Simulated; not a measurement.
# Ir6Hf2B8, a composed functional: a self-consistent calculation at fixed positions

Program: an electronic-structure code (development build), plane waves with its own PAW datasets. The cell matches entry 2105436 of the Crystallography Open Database, at 1.024 times its volume per atom.

## Input

Lengths are in Å, energies in eV and positions fractional. Keys for the starting density, mixing and convergence are left out.

```yaml
crystal:
  lattice:
    - [7.608261, 0.0, 0.0]
    - [-3.80413, 6.588947, 0.0]
    - [0.0, 0.0, 3.514839]
  atoms:
    - { symbol: Ir, position: [0.0734, 0.3285, 0.25] }
    - { symbol: Ir, position: [0.7449, 0.0734, 0.75] }
    - { symbol: Ir, position: [0.6715, 0.7449, 0.25] }
    - { symbol: Ir, position: [0.9266, 0.6715, 0.75] }
    - { symbol: Ir, position: [0.2551, 0.9266, 0.25] }
    - { symbol: Ir, position: [0.3285, 0.2551, 0.75] }
    - { symbol: Hf, position: [0.3333, 0.6667, 0.75] }
    - { symbol: Hf, position: [0.6666, 0.3333, 0.25] }
    - { symbol: B, position: [0.0, 0.0, 0.0] }
    - { symbol: B, position: [0.0, 0.0, 0.5] }
    - { symbol: B, position: [0.395, 0.439, 0.25] }
    - { symbol: B, position: [0.956, 0.395, 0.75] }
    - { symbol: B, position: [0.561, 0.956, 0.25] }
    - { symbol: B, position: [0.605, 0.561, 0.75] }
    - { symbol: B, position: [0.044, 0.605, 0.25] }
    - { symbol: B, position: [0.439, 0.044, 0.75] }
kpoints:
  mp_grid: { grid: [3, 3, 5], shift: [0.0, 0.0, 0.5] }
magnetization:
  spin_polarized: false
scf:
  occupations: { method: fermi_dirac }
  lower_state_search: "off"
hamiltonian:
  pseudopotentials: { kind: paw }
  xc: { exchange: r2scan, correlation: pbesol }
basis:
  ecutwfc: 500
```

## Result

- Free energy: -104526.9086 eV per cell, -6532.9318 eV per atom (its zero depends on the PAW datasets)
- Energy extrapolated to zero smearing: -104526.8432 eV per cell
- Valence electrons: 178
- k-points at the start of the run: 15
- Spin: not polarised

Electrons near each atom are the smooth valence density's integral over a sphere (radii in Å: Ir 1.40, Hf 1.40, B 1.15). The spheres may overlap, only waves up to 11 Å⁻¹ are summed, and the values aren't ionic charges.

| Atom | Electrons |
|---|---|
| Ir 1 | 16.47 |
| Ir 2 | 16.47 |
| Ir 3 | 16.47 |
| Ir 4 | 16.47 |
| Ir 5 | 16.47 |
| Ir 6 | 16.47 |
| Hf 7 | 24.06 |
| Hf 8 | 24.06 |
| B 9 | 3.11 |
| B 10 | 3.11 |
| B 11 | 3.23 |
| B 12 | 3.23 |
| B 13 | 3.23 |
| B 14 | 3.23 |
| B 15 | 3.23 |
| B 16 | 3.23 |

Long-wave Fourier components of the smooth valence density, as its integral over the cell times exp(-iG·r), in electrons:

| h k l | d, Å | Re | Im |
|---|---|---|---|
| 1 0 0 | 6.589 | -10.6 | -0.01 |
| 1 -1 0 | 6.589 | -10.6 | -0.01 |
| 0 1 0 | 6.589 | -10.6 | 0.00 |
| 2 -1 0 | 3.804 | 8.83 | 0.03 |
| 1 1 0 | 3.804 | 8.83 | 0.01 |
| 1 -2 0 | 3.804 | 8.83 | 0.01 |
| 2 0 0 | 3.295 | -30.1 | -0.01 |
| 2 -2 0 | 3.295 | -30.1 | -0.01 |
| 0 2 0 | 3.295 | -30.1 | 0.00 |
| 1 0 1 | 3.101 | 17.5 | 0.01 |
| 1 0 -1 | 3.101 | -17.5 | -0.01 |
| 1 -1 1 | 3.101 | -17.5 | -0.01 |
| 1 -1 -1 | 3.101 | 17.5 | 0.01 |
| 0 1 1 | 3.101 | -17.6 | 0.00 |

This state isn't known to be the ground state.
